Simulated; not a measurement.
# Sm3In3Mg2Zn, a composed functional: a self-consistent calculation at fixed positions

Program: an electronic-structure code (development build), plane waves with its own PAW datasets. The cell is a crystal's, with a point defect. It was generated, and needn't be a real material.

## Input

Lengths are in Å, energies in eV and positions fractional. Keys for the starting density, mixing and convergence are left out.

```yaml
crystal:
  lattice:
    - [3.655819, 6.480674, -0.028557]
    - [-3.843259, 6.588893, 0.022316]
    - [-0.031428, -0.002226, 4.612249]
  atoms:
    - { symbol: Sm, position: [0.556194, 0.45035, 0.005255] }
    - { symbol: Sm, position: [0.414633, 0.004624, 0.979218] }
    - { symbol: Sm, position: [0.969585, 0.571441, 0.010698] }
    - { symbol: In, position: [0.991296, 0.987646, 0.974517] }
    - { symbol: Mg, position: [0.253641, 0.752278, 0.498294] }
    - { symbol: Zn, position: [0.745399, 0.004231, 0.493528] }
    - { symbol: Mg, position: [0.006699, 0.253512, 0.490926] }
    - { symbol: In, position: [0.338124, 0.345269, 0.518361] }
    - { symbol: In, position: [0.649144, 0.688274, 0.511711] }
kpoints:
  mp_grid: { grid: [3, 3, 4], shift: [0.0, 0.5, 0.0] }
magnetization:
  spin_polarized: false
scf:
  occupations: { method: fermi_dirac }
  lower_state_search: "off"
hamiltonian:
  pseudopotentials: { kind: paw }
  xc: { exchange: rpbe, correlation: pbe }
basis:
  ecutwfc: 420
```

## Result

- Free energy: -48750.5619 eV per cell, -5416.7291 eV per atom (its zero depends on the PAW datasets)
- Energy extrapolated to zero smearing: -48749.3684 eV per cell
- Valence electrons: 119
- k-points at the start of the run: 19
- Spin: not polarised

Electrons near each atom are the smooth valence density's integral over a sphere (radii in Å: Sm 1.40, In 1.40, Mg 1.40, Zn 1.40). The spheres may overlap, only waves up to 11 Å⁻¹ are summed, and the values aren't ionic charges.

| Atom | Electrons |
|---|---|
| Sm 1 | 13.71 |
| Sm 2 | 13.68 |
| Sm 3 | 13.71 |
| In 4 | 11.54 |
| Mg 5 | 9.02 |
| Zn 6 | 11.11 |
| Mg 7 | 8.93 |
| In 8 | 11.64 |
| In 9 | 11.71 |

Long-wave Fourier components of the smooth valence density, as its integral over the cell times exp(-iG·r), in electrons:

| h k l | d, Å | Re | Im |
|---|---|---|---|
| 0 1 0 | 6.584 | -0.18 | 3.10 |
| 1 1 0 | 6.533 | -2.38 | 0.06 |
| 1 0 0 | 6.423 | -4.02 | 1.97 |
| 0 0 1 | 4.612 | -1.48 | 2.92 |
| 1 2 0 | 3.814 | 8.30 | 2.26 |
| 0 1 1 | 3.798 | -0.96 | 3.61 |
| 1 1 -1 | 3.770 | 1.02 | -3.29 |
| 1 0 -1 | 3.768 | 1.65 | 1.33 |
| 1 1 1 | 3.765 | 1.40 | -3.80 |
| 0 1 -1 | 3.757 | -0.98 | -1.53 |
| 1 -1 0 | 3.748 | 9.75 | 1.45 |
| 1 0 1 | 3.725 | 4.63 | -1.64 |
| 2 1 0 | 3.720 | 1.30 | -0.93 |
| 0 2 0 | 3.292 | 16.2 | 0.81 |

This state isn't known to be the ground state.
